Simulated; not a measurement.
# Cl8Li6Co, PBE: a self-consistent calculation at fixed positions

Program: an electronic-structure code (development build), plane waves with its own PAW datasets. The cell is strained, with displaced atoms. It was generated, and needn't be a real material.

## Input

Lengths are in Å, energies in eV and positions fractional. Keys for the starting density, mixing and convergence are left out.

```yaml
crystal:
  lattice:
    - [0.0753, 5.030918, 5.002363]
    - [4.881901, 0.057809, 5.019854]
    - [4.962467, 5.128975, -0.022757]
  atoms:
    - { symbol: Cl, position: [0.729161, 0.252683, 0.244217] }
    - { symbol: Cl, position: [0.254334, 0.7662, 0.227859] }
    - { symbol: Cl, position: [0.269212, 0.760192, 0.719158] }
    - { symbol: Cl, position: [0.69965, 0.269439, 0.753871] }
    - { symbol: Cl, position: [0.273031, 0.242429, 0.711152] }
    - { symbol: Cl, position: [0.759952, 0.747611, 0.225199] }
    - { symbol: Cl, position: [0.204251, 0.25127, 0.240074] }
    - { symbol: Cl, position: [0.752139, 0.759329, 0.732937] }
    - { symbol: Li, position: [0.477683, 0.987855, 0.982596] }
    - { symbol: Li, position: [0.486061, 0.944248, 0.510057] }
    - { symbol: Li, position: [0.034, 0.545396, 0.428492] }
    - { symbol: Li, position: [0.991492, 0.497018, 0.994124] }
    - { symbol: Li, position: [0.536915, 0.445539, 0.047835] }
    - { symbol: Li, position: [0.931113, 0.0393, 0.480334] }
    - { symbol: Co, position: [0.918211, 0.070332, 0.023025] }
kpoints:
  mp_grid: { grid: [3, 3, 3], shift: [0.0, 0.0, 0.0] }
magnetization:
  spin_polarized: false
scf:
  occupations: { method: fermi_dirac }
  lower_state_search: "off"
hamiltonian:
  pseudopotentials: { kind: paw }
  xc: pbe
basis:
  ecutwfc: 420
```

## Result

- Free energy: -15009.9299 eV per cell, -1000.6620 eV per atom (its zero depends on the PAW datasets)
- Energy extrapolated to zero smearing: -15009.8220 eV per cell
- Valence electrons: 91
- k-points at the start of the run: 14
- Spin: not polarised

Electrons near each atom are the smooth valence density's integral over a sphere (radii in Å: Cl 1.28, Li 1.40, Co 1.39). The spheres may overlap, only waves up to 11 Å⁻¹ are summed, and the values aren't ionic charges.

| Atom | Electrons |
|---|---|
| Cl 1 | 6.56 |
| Cl 2 | 6.27 |
| Cl 3 | 6.25 |
| Cl 4 | 6.22 |
| Cl 5 | 6.22 |
| Cl 6 | 6.26 |
| Cl 7 | 6.30 |
| Cl 8 | 6.30 |
| Li 9 | 3.01 |
| Li 10 | 3.22 |
| Li 11 | 2.89 |
| Li 12 | 2.84 |
| Li 13 | 3.29 |
| Li 14 | 2.99 |
| Co 15 | 16.54 |

Long-wave Fourier components of the smooth valence density, as its integral over the cell times exp(-iG·r), in electrons:

| h k l | d, Å | Re | Im |
|---|---|---|---|
| 0 0 1 | 5.833 | 14.6 | -3.80 |
| 1 1 1 | 5.798 | 13.7 | -2.79 |
| 0 1 0 | 5.707 | 14.5 | -6.21 |
| 1 0 0 | 5.681 | 11.0 | 7.95 |
| 1 0 1 | 5.049 | 10.5 | 2.25 |
| 1 1 0 | 5.022 | 10.7 | 0.82 |
| 0 1 1 | 4.883 | 7.41 | -7.53 |
| 0 1 -1 | 3.575 | 9.21 | -6.22 |
| 1 1 2 | 3.566 | 8.65 | -3.45 |
| 2 1 1 | 3.547 | 8.34 | 5.64 |
| 1 0 -1 | 3.502 | 7.29 | 13.7 |
| 1 2 1 | 3.499 | 7.39 | -6.16 |
| 1 -1 0 | 3.456 | 3.17 | 9.14 |
| 1 0 2 | 3.068 | 10.9 | 5.83 |

This state isn't known to be the ground state.
